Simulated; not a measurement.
# ErO4Bi2Cl, r2SCAN: a self-consistent calculation at fixed positions

Program: an electronic-structure code (development build), plane waves with its own PAW datasets. The cell is a slab in vacuum. It was generated, and needn't be a real material.

## Input

Lengths are in Å, energies in eV and positions fractional. Keys for the starting density, mixing and convergence are left out.

```yaml
crystal:
  lattice:
    - [4.067149, 0.0, 0.0]
    - [0.078112, -3.953889, 0.0]
    - [0.0, 0.0, 23.66512407]
  atoms:
    - { symbol: Er, position: [0.011124, 0.003378, 0.45979773], spin: 3.0 }
    - { symbol: O, position: [0.018238, 0.506294, 0.40629785] }
    - { symbol: O, position: [0.49942, 0.048031, 0.40788214] }
    - { symbol: O, position: [0.026882, 0.530965, 0.52033305] }
    - { symbol: O, position: [0.550472, 0.034517, 0.50901444] }
    - { symbol: Bi, position: [0.554723, 0.52488, 0.35917834] }
    - { symbol: Bi, position: [0.550859, 0.528372, 0.55998824] }
    - { symbol: Cl, position: [0.045709, 0.04301, 0.64082166] }
kpoints:
  mp_grid: { grid: [5, 5, 1], shift: [0.5, 0.5, 0.0] }
magnetization:
  spin_polarized: true
scf:
  occupations: { method: gaussian, width: 0.1663 }
hamiltonian:
  pseudopotentials: { kind: paw }
  xc: r2scan
efield:
  axis: 3
  dipole_correction: true
basis:
  ecutwfc: 500
```

## Result

- Free energy: -40283.9951 eV per cell, -5035.4994 eV per atom (its zero depends on the PAW datasets)
- Energy extrapolated to zero smearing: -40283.9747 eV per cell
- Valence electrons: 83
- k-points at the start of the run: 13
- Spin: collinear
- Total spin moment of the cell: about 3.2 μB

Electrons near each atom are the smooth valence density's integral over a sphere (radii in Å: Er 1.40, O 0.95, Bi 1.40, Cl 1.28). The spheres may overlap, only waves up to 11 Å⁻¹ are summed, and the values aren't ionic charges. The spin moments are the program's own, from other spheres that don't overlap.

| Atom | Electrons | Spin moment, μB |
|---|---|---|
| Er 1 | 19.87 | 2.94 |
| O 2 | 5.68 | 0.00 |
| O 3 | 5.66 | 0.01 |
| O 4 | 5.72 | 0.02 |
| O 5 | 5.71 | 0.02 |
| Bi 6 | 12.69 | 0.00 |
| Bi 7 | 12.59 | 0.01 |
| Cl 8 | 6.07 | 0.20 |

Long-wave Fourier components of the smooth valence density, as its integral over the cell times exp(-iG·r), in electrons:

| h k l | d, Å | Re | Im |
|---|---|---|---|
| 0 0 1 | 23.665 | -70.5 | -11.5 |
| 0 0 2 | 11.833 | 41.0 | 16.6 |
| 0 0 3 | 7.888 | -12.0 | -13.5 |
| 0 0 4 | 5.916 | -3.12 | 5.78 |
| 0 0 5 | 4.733 | 3.62 | 1.29 |
| 1 0 0 | 4.066 | 2.66 | 4.10 |
| 1 0 1 | 4.008 | -2.66 | 0.35 |
| 1 0 -1 | 4.008 | -6.48 | -6.84 |
| 0 1 0 | 3.954 | 1.56 | 0.22 |
| 0 0 6 | 3.944 | 1.82 | -4.23 |
| 0 1 1 | 3.900 | -3.12 | 2.98 |
| 0 1 -1 | 3.900 | -4.42 | -3.38 |
| 1 0 2 | 3.846 | 7.37 | 1.47 |
| 1 0 -2 | 3.846 | 10.1 | 1.16 |

This state isn't known to be the ground state. An open f shell has many self-consistent states, and a run often ends in a higher one.
